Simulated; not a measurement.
# I6Sb2, PBE with spin-orbit coupling: a self-consistent calculation at fixed positions

Program: an electronic-structure code (development build), plane waves with its own PAW datasets. The cell is a known structure type with other elements put in, at an estimated volume. It was generated, and needn't be a real material.

## Input

Lengths are in Å, energies in eV and positions fractional. Keys for the starting density, mixing and convergence are left out.

```yaml
crystal:
  lattice:
    - [6.657128, 0.0, 0.0]
    - [0.0, 6.657128, 0.0]
    - [0.0, 0.0, 6.657128]
  atoms:
    - { symbol: I, position: [0.25, 0.0, 0.5] }
    - { symbol: I, position: [0.5, 0.75, 0.0] }
    - { symbol: I, position: [0.75, 0.0, 0.5] }
    - { symbol: I, position: [0.5, 0.25, 0.0] }
    - { symbol: I, position: [0.0, 0.5, 0.75] }
    - { symbol: I, position: [0.0, 0.5, 0.25] }
    - { symbol: Sb, position: [0.0, 0.0, 0.0] }
    - { symbol: Sb, position: [0.5, 0.5, 0.5] }
kpoints:
  mp_grid: { grid: [3, 3, 3], shift: [0.0, 0.0, 0.0] }
magnetization:
  noncollinear: true
  spin_orbit: true
scf:
  occupations: { method: fermi_dirac }
hamiltonian:
  pseudopotentials: { kind: paw_fr }
  xc: pbe
basis:
  ecutwfc: 420
```

## Result

- Free energy: -58067.4357 eV per cell, -7258.4295 eV per atom (its zero depends on the PAW datasets)
- Energy extrapolated to zero smearing: -58067.3139 eV per cell
- Valence electrons: 132
- k-points at the start of the run: 4
- Spin: spinor wavefunctions, with every site's spin moment under 0.01 μB

Electrons near each atom are the smooth valence density's integral over a sphere (radii in Å: I 1.40, Sb 1.40). The spheres may overlap, only waves up to 11 Å⁻¹ are summed, and the values aren't ionic charges.

| Atom | Electrons |
|---|---|
| I 1 | 14.98 |
| I 2 | 14.98 |
| I 3 | 14.98 |
| I 4 | 14.98 |
| I 5 | 14.98 |
| I 6 | 14.98 |
| Sb 7 | 12.61 |
| Sb 8 | 12.61 |

Long-wave Fourier components of the smooth valence density, as its integral over the cell times exp(-iG·r), in electrons:

| h k l | d, Å | Re | Im |
|---|---|---|---|
| 0 1 1 | 4.707 | -3.79 | 0.00 |
| 0 1 -1 | 4.707 | -3.79 | 0.00 |
| 1 0 1 | 4.707 | -3.79 | 0.00 |
| 1 0 -1 | 4.707 | -3.79 | 0.00 |
| 1 1 0 | 4.707 | -3.79 | 0.00 |
| 1 -1 0 | 4.707 | -3.79 | 0.00 |
| 0 0 2 | 3.329 | 40.6 | 0.00 |
| 0 2 0 | 3.329 | 40.6 | 0.00 |
| 2 0 0 | 3.329 | 40.6 | 0.00 |
| 0 1 2 | 2.977 | 40.1 | 0.00 |
| 0 1 -2 | 2.977 | 40.1 | 0.00 |
| 0 2 1 | 2.977 | -40.1 | 0.00 |
| 0 2 -1 | 2.977 | -40.1 | 0.00 |
| 1 0 2 | 2.977 | -40.1 | 0.00 |

This state isn't known to be the ground state.
